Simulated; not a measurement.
# GdSi2Ru2, r2SCAN: a self-consistent calculation at fixed positions

Program: an electronic-structure code (development build), plane waves with its own PAW datasets. The cell is a known structure type with other elements put in, at an estimated volume. It was generated, and needn't be a real material.

## Input

Lengths are in Å, energies in eV and positions fractional. Keys for the starting density, mixing and convergence are left out.

```yaml
crystal:
  lattice:
    - [0.0, 4.161552, 0.0]
    - [4.161552, 0.0, 0.0]
    - [2.080776, 2.080776, -4.819109]
  atoms:
    - { symbol: Gd, position: [0.0, 0.0, 0.0] }
    - { symbol: Si, position: [0.375, 0.375, 0.25] }
    - { symbol: Si, position: [0.625, 0.625, 0.75] }
    - { symbol: Ru, position: [0.75, 0.25, 0.5] }
    - { symbol: Ru, position: [0.25, 0.75, 0.5] }
kpoints:
  mp_grid: { grid: [5, 5, 4], shift: [0.5, 0.5, 0.0] }
magnetization:
  spin_polarized: false
scf:
  occupations: { method: fermi_dirac }
  lower_state_search: standard
hamiltonian:
  pseudopotentials: { kind: paw }
  xc: r2scan
basis:
  ecutwfc: 500
```

## Result

- Free energy: -22402.2646 eV per cell, -4480.4529 eV per atom (its zero depends on the PAW datasets)
- Energy extrapolated to zero smearing: -22402.1565 eV per cell
- Valence electrons: 58
- k-points at the start of the run: 33
- Spin: not polarised

Electrons near each atom are the smooth valence density's integral over a sphere (radii in Å: Gd 1.40, Si 1.40, Ru 1.40). The spheres may overlap, only waves up to 11 Å⁻¹ are summed, and the values aren't ionic charges.

| Atom | Electrons |
|---|---|
| Gd 1 | 15.83 |
| Si 2 | 3.95 |
| Si 3 | 3.95 |
| Ru 4 | 15.44 |
| Ru 5 | 15.44 |

Long-wave Fourier components of the smooth valence density, as its integral over the cell times exp(-iG·r), in electrons:

| h k l | d, Å | Re | Im |
|---|---|---|---|
| 0 0 1 | 4.819 | -12.0 | 0.00 |
| 0 1 0 | 3.821 | 9.93 | 0.00 |
| 0 1 1 | 3.821 | 9.93 | 0.00 |
| 1 0 0 | 3.821 | 9.93 | 0.00 |
| 1 0 1 | 3.821 | 9.93 | 0.00 |
| 1 1 1 | 2.943 | -6.63 | 0.00 |
| 1 -1 0 | 2.943 | -6.63 | 0.00 |
| 0 1 2 | 2.543 | 9.84 | 0.00 |
| 0 1 -1 | 2.543 | 9.84 | 0.00 |
| 1 0 2 | 2.543 | 9.84 | 0.00 |
| 1 0 -1 | 2.543 | 9.84 | 0.00 |
| 1 1 0 | 2.511 | 24.8 | 0.00 |
| 1 1 2 | 2.511 | 24.8 | 0.00 |
| 1 -1 1 | 2.511 | 24.8 | 0.00 |

This state isn't known to be the ground state.
